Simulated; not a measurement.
# CaAu2Ge2, HSE06: a self-consistent calculation at fixed positions

Program: an electronic-structure code (development build), plane waves with its own PAW datasets. The cell is a known structure type with other elements put in, at an estimated volume. It was generated, and needn't be a real material.

## Input

Lengths are in Å, energies in eV and positions fractional. Keys for the starting density, mixing and convergence are left out.

```yaml
crystal:
  lattice:
    - [0.0, 4.437572, 0.0]
    - [4.437572, 0.0, 0.0]
    - [2.218786, 2.218786, -5.146351]
  atoms:
    - { symbol: Ca, position: [0.0, 0.0, 0.0] }
    - { symbol: Au, position: [0.75, 0.25, 0.5] }
    - { symbol: Au, position: [0.25, 0.75, 0.5] }
    - { symbol: Ge, position: [0.362, 0.362, 0.276] }
    - { symbol: Ge, position: [0.638, 0.638, 0.724] }
kpoints:
  mp_grid: { grid: [3, 3, 2], shift: [0, 0, 0] }
magnetization:
  spin_polarized: false
scf:
  occupations: { method: fermi_dirac }
hamiltonian:
  pseudopotentials: { kind: paw }
  xc: hse06
basis:
  ecutwfc: 420
```

## Result

The hybrid ran on the mesh above. Its free energy and density were then corrected to a 5×5×4 mesh, by adding the change that a PBE run showed between the two meshes.

- Free energy: -36715.4881 eV per cell, -7343.0976 eV per atom (its zero depends on the PAW datasets)
- Valence electrons: 76
- k-points at the start of the run: 8
- Spin: not polarised

Electrons near each atom are the smooth valence density's integral over a sphere (radii in Å: Ca 1.40, Au 1.40, Ge 1.40). The spheres may overlap, only waves up to 11 Å⁻¹ are summed, and the values aren't ionic charges.

| Atom | Electrons |
|---|---|
| Ca 1 | 8.31 |
| Au 2 | 18.10 |
| Au 3 | 18.10 |
| Ge 4 | 13.14 |
| Ge 5 | 13.14 |

Long-wave Fourier components of the smooth valence density, as its integral over the cell times exp(-iG·r), in electrons:

| h k l | d, Å | Re | Im |
|---|---|---|---|
| 0 0 1 | 5.146 | -28.0 | 0.00 |
| 0 1 0 | 4.075 | -7.60 | 0.00 |
| 0 1 1 | 4.075 | -7.60 | 0.00 |
| 1 0 0 | 4.075 | -7.60 | 0.00 |
| 1 0 1 | 4.075 | -7.60 | 0.00 |
| 1 1 1 | 3.138 | 1.12 | 0.00 |
| 1 -1 0 | 3.138 | 1.13 | 0.00 |
| 0 1 2 | 2.714 | 20.6 | 0.00 |
| 0 1 -1 | 2.714 | 20.6 | 0.00 |
| 1 0 2 | 2.714 | 20.6 | 0.00 |
| 1 0 -1 | 2.714 | 20.6 | 0.00 |
| 1 1 0 | 2.679 | 23.1 | 0.00 |
| 1 1 2 | 2.679 | 23.1 | 0.00 |
| 1 -1 1 | 2.679 | 23.1 | 0.00 |

This state isn't known to be the ground state.
